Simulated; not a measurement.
# SeNOH3, LC-ωPBE: a self-consistent calculation at fixed positions

Program: an electronic-structure code (development build), plane waves with its own PAW datasets. The system is an isolated atom, molecule or cluster in a periodic box.

## Input

Lengths are in Å, energies in eV and positions fractional. Keys for the starting density, mixing and convergence are left out.

```yaml
crystal:
  lattice:
    - [13.065365, 0.0, 0.0]
    - [0.0, 12.027512, 0.0]
    - [0.0, 0.0, 12.613113]
  atoms:
    - { symbol: Se, position: [0.430312618, 0.426317776, 0.426043037] }
    - { symbol: "N", position: [0.570053041, 0.463963205, 0.468851251] }
    - { symbol: O, position: [0.563262607, 0.573682224, 0.510676915] }
    - { symbol: H, position: [0.392453038, 0.54972611, 0.407001725] }
    - { symbol: H, position: [0.607546962, 0.476421665, 0.406524703] }
    - { symbol: H, position: [0.558556052, 0.568751363, 0.593475297] }
kpoints:
  mp_grid: { grid: [1, 1, 1], shift: [0, 0, 0] }
magnetization:
  spin_polarized: false
scf:
  occupations: { method: gaussian, width: 0.0948 }
hamiltonian:
  pseudopotentials: { kind: paw }
  xc: lc_wpbe
basis:
  ecutwfc: 420
```

## Result

- Free energy: -6467.3725 eV per cell, -1077.8954 eV per atom (its zero depends on the PAW datasets)
- Valence electrons: 30
- k-points at the start of the run: 1
- Spin: not polarised

Electrons near each atom are the smooth valence density's integral over a sphere (radii in Å: Se 1.40, N 1.02, O 0.95, H 0.66). The spheres may overlap, only waves up to 11 Å⁻¹ are summed, and the values aren't ionic charges.

| Atom | Electrons |
|---|---|
| Se 1 | 15.13 |
| N 2 | 5.33 |
| O 3 | 5.87 |
| H 4 | 0.62 |
| H 5 | 1.14 |
| H 6 | 0.86 |

Long-wave Fourier components of the smooth valence density, as its integral over the cell times exp(-iG·r), in electrons:

| h k l | d, Å | Re | Im |
|---|---|---|---|
| 1 0 0 | 13.065 | -26.4 | -1.91 |
| 0 0 1 | 12.613 | -27.1 | -8.08 |
| 0 1 0 | 12.027 | -26.6 | -4.91 |
| 1 0 1 | 9.075 | 21.0 | 8.25 |
| 1 0 -1 | 9.075 | 26.7 | -5.83 |
| 1 1 0 | 8.849 | 20.1 | 5.78 |
| 1 -1 0 | 8.849 | 26.8 | -2.81 |
| 0 1 1 | 8.704 | 20.5 | 11.2 |
| 0 1 -1 | 8.704 | 27.5 | -3.08 |
| 1 1 1 | 7.244 | -12.7 | -9.76 |
| 1 1 -1 | 7.244 | -23.8 | 0.86 |
| 1 -1 1 | 7.244 | -24.9 | -4.49 |
| 1 -1 -1 | 7.244 | -23.5 | 9.83 |
| 2 0 0 | 6.533 | 17.2 | 3.12 |

This state isn't known to be the ground state.
